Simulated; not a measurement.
# RuFe, PBE0: a self-consistent calculation at fixed positions

Program: an electronic-structure code (development build), plane waves with its own PAW datasets. The cell is a known structure type with other elements put in, then strained and with its atoms displaced. It was generated, and needn't be a real material.

## Input

Lengths are in Å, energies in eV and positions fractional. Keys for the starting density, mixing and convergence are left out.

```yaml
crystal:
  lattice:
    - [2.92382, 0.016997, -0.012567]
    - [0.016997, 2.956198, 0.006931]
    - [-0.012567, 0.006931, 2.848028]
  atoms:
    - { symbol: Ru, position: [0.509897, 0.512992, 0.489783], spin: 2.0 }
    - { symbol: Fe, position: [0.983491, 0.003372, 0.998356], spin: -4.0 }
kpoints:
  mp_grid: { grid: [6, 6, 6], shift: [0, 0, 0] }
magnetization:
  spin_polarized: true
scf:
  occupations: { method: gaussian, width: 0.2635 }
hamiltonian:
  pseudopotentials: { kind: paw }
  xc: pbe0
basis:
  ecutwfc: 420
```

## Result

- Free energy: -10358.9962 eV per cell, -5179.4981 eV per atom (its zero depends on the PAW datasets)
- Energy extrapolated to zero smearing: -10358.9941 eV per cell
- Valence electrons: 32
- k-points at the start of the run: 112
- Spin: collinear
- Total spin moment of the cell: about -4.1 μB

Electrons near each atom are the smooth valence density's integral over a sphere (radii in Å: Ru 1.40, Fe 1.40). The spheres may overlap, only waves up to 11 Å⁻¹ are summed, and the values aren't ionic charges. The spin moments are the program's own, from other spheres that don't overlap.

| Atom | Electrons | Spin moment, μB |
|---|---|---|
| Ru 1 | 15.57 | -0.75 |
| Fe 2 | 16.04 | -3.44 |

Long-wave Fourier components of the smooth valence density, as its integral over the cell times exp(-iG·r), in electrons:

| h k l | d, Å | Re | Im |
|---|---|---|---|
| 0 1 0 | 2.956 | 1.72 | 0.55 |
| 1 0 0 | 2.924 | 1.71 | 1.76 |
| 0 0 1 | 2.848 | 1.80 | -0.48 |
| 1 1 0 | 2.091 | 14.7 | -0.17 |
| 1 -1 0 | 2.067 | 14.6 | 1.19 |
| 0 1 1 | 2.056 | 14.6 | -0.20 |
| 1 0 -1 | 2.049 | 14.4 | 0.04 |
| 0 1 -1 | 2.046 | 14.4 | -1.13 |
| 1 0 1 | 2.031 | 14.3 | 0.97 |
| 1 1 -1 | 1.688 | 2.88 | 1.35 |
| 1 1 1 | 1.683 | 2.79 | 0.96 |
| 1 -1 -1 | 1.680 | 2.77 | 0.97 |
| 1 -1 1 | 1.665 | 2.76 | 0.58 |
| 0 2 0 | 1.478 | 8.70 | -0.73 |

This state isn't known to be the ground state.
